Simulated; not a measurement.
# Mn2F6, PBE: a self-consistent calculation at fixed positions

Program: an electronic-structure code (development build), plane waves with its own PAW datasets. The cell is a known structure type with other elements put in, at an estimated volume. It was generated, and needn't be a real material.

## Input

Lengths are in Å, energies in eV and positions fractional. Keys for the starting density, mixing and convergence are left out.

```yaml
crystal:
  lattice:
    - [3.92312867, 0.0, 0.0]
    - [0.0, 3.92312867, 0.0]
    - [0.0, 0.0, 7.84625735]
  atoms:
    - { symbol: Mn, position: [0.0, 0.0, 0.0], spin: 4.0 }
    - { symbol: Mn, position: [0.0, 0.0, 0.5], spin: 4.0 }
    - { symbol: F, position: [0.5, 0.0, 0.0] }
    - { symbol: F, position: [0.5, 0.0, 0.5] }
    - { symbol: F, position: [0.0, 0.5, 0.0] }
    - { symbol: F, position: [0.0, 0.5, 0.5] }
    - { symbol: F, position: [0.0, 0.0, 0.25] }
    - { symbol: F, position: [0.0, 0.0, 0.75] }
kpoints:
  mp_grid: { grid: [5, 5, 3], shift: [0.0, 0.0, 0.5] }
magnetization:
  spin_polarized: true
scf:
  occupations: { method: gaussian, width: 0.0638 }
hamiltonian:
  pseudopotentials: { kind: paw }
  xc: pbe
basis:
  ecutwfc: 420
```

## Result

- Free energy: -12650.7561 eV per cell, -1581.3445 eV per atom (its zero depends on the PAW datasets)
- Energy extrapolated to zero smearing: -12650.7544 eV per cell
- Valence electrons: 72
- k-points at the start of the run: 12
- Spin: collinear
- Total spin moment of the cell: about 8.0 μB

Electrons near each atom are the smooth valence density's integral over a sphere (radii in Å: Mn 1.40, F 0.96). The spheres may overlap, only waves up to 11 Å⁻¹ are summed, and the values aren't ionic charges. The spin moments are the program's own, from other spheres that don't overlap.

| Atom | Electrons | Spin moment, μB |
|---|---|---|
| Mn 1 | 14.73 | 3.36 |
| Mn 2 | 14.73 | 3.36 |
| F 3 | 6.71 | 0.05 |
| F 4 | 6.71 | 0.05 |
| F 5 | 6.71 | 0.05 |
| F 6 | 6.71 | 0.05 |
| F 7 | 6.71 | 0.05 |
| F 8 | 6.71 | 0.05 |

Long-wave Fourier components of the smooth valence density, as the integral over the cell of the density times exp(-iG·r), in electrons:

| h k l | d, Å | Re | Im |
|---|---|---|---|
| 0 0 2 | 3.923 | 35.1 | 0.00 |
| 0 1 0 | 3.923 | 35.1 | 0.00 |
| 1 0 0 | 3.923 | 35.1 | 0.00 |
| 0 1 2 | 2.774 | 8.87 | 0.00 |
| 0 1 -2 | 2.774 | 8.87 | 0.00 |
| 1 0 2 | 2.774 | 8.87 | 0.00 |
| 1 0 -2 | 2.774 | 8.87 | 0.00 |
| 1 1 0 | 2.774 | 8.87 | 0.00 |
| 1 -1 0 | 2.774 | 8.87 | 0.00 |
| 1 1 2 | 2.265 | -10.1 | 0.00 |
| 1 1 -2 | 2.265 | -10.1 | 0.00 |
| 1 -1 2 | 2.265 | -10.1 | 0.00 |
| 1 -1 -2 | 2.265 | -10.1 | 0.00 |
| 0 0 4 | 1.962 | 38.2 | 0.00 |

This state isn't known to be the ground state.
